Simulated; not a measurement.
# CdTe, r2SCAN: a self-consistent calculation at fixed positions

Program: an electronic-structure code (development build), plane waves with its own PAW datasets. The cell matches entry 1010539 of the Crystallography Open Database, at 1.018 times its volume per atom.

## Input

Lengths are in Å, energies in eV and positions fractional. Keys for the starting density, mixing and convergence are left out.

```yaml
crystal:
  lattice:
    - [0.0, 3.224172, 3.224172]
    - [3.224172, 0.0, 3.224172]
    - [3.224172, 3.224172, 0.0]
  atoms:
    - { symbol: Cd, position: [0.0, 0.0, 0.0] }
    - { symbol: Te, position: [0.25, 0.25, 0.25] }
kpoints:
  mp_grid: { grid: [5, 5, 5], shift: [0.0, 0.0, 0.0] }
magnetization:
  spin_polarized: false
scf:
  occupations: { method: gaussian, width: 0.1957 }
  lower_state_search: "off"
hamiltonian:
  pseudopotentials: { kind: paw }
  xc: r2scan
basis:
  ecutwfc: 500
```

## Result

- Free energy: -15264.1020 eV per cell, -7632.0510 eV per atom (its zero depends on the PAW datasets)
- Energy extrapolated to zero smearing: -15264.1020 eV per cell
- Valence electrons: 36
- k-points at the start of the run: 10
- Spin: not polarised

Electrons near each atom are the smooth valence density's integral over a sphere (radii in Å: Cd 1.40, Te 1.40). The spheres may overlap, only waves up to 11 Å⁻¹ are summed, and the values aren't ionic charges.

| Atom | Electrons |
|---|---|
| Cd 1 | 18.75 |
| Te 2 | 14.23 |

Long-wave Fourier components of the smooth valence density, as its integral over the cell times exp(-iG·r), in electrons:

| h k l | d, Å | Re | Im |
|---|---|---|---|
| 0 1 0 | 3.723 | 15.2 | -11.1 |
| 1 0 0 | 3.723 | 15.2 | -11.1 |
| 1 1 1 | 3.723 | 15.2 | 11.1 |
| 0 0 1 | 3.723 | 15.2 | -11.1 |
| 0 1 1 | 3.224 | 4.08 | 0.00 |
| 1 0 1 | 3.224 | 4.08 | 0.00 |
| 1 1 0 | 3.224 | 4.08 | 0.00 |
| 1 -1 0 | 2.280 | 17.8 | 0.00 |
| 0 1 -1 | 2.280 | 17.8 | 0.00 |
| 1 0 -1 | 2.280 | 17.8 | 0.00 |
| 1 1 2 | 2.280 | 17.8 | 0.00 |
| 1 2 1 | 2.280 | 17.8 | 0.00 |
| 2 1 1 | 2.280 | 17.8 | 0.00 |
| 1 -1 1 | 1.944 | 8.91 | -5.70 |

This state isn't known to be the ground state.
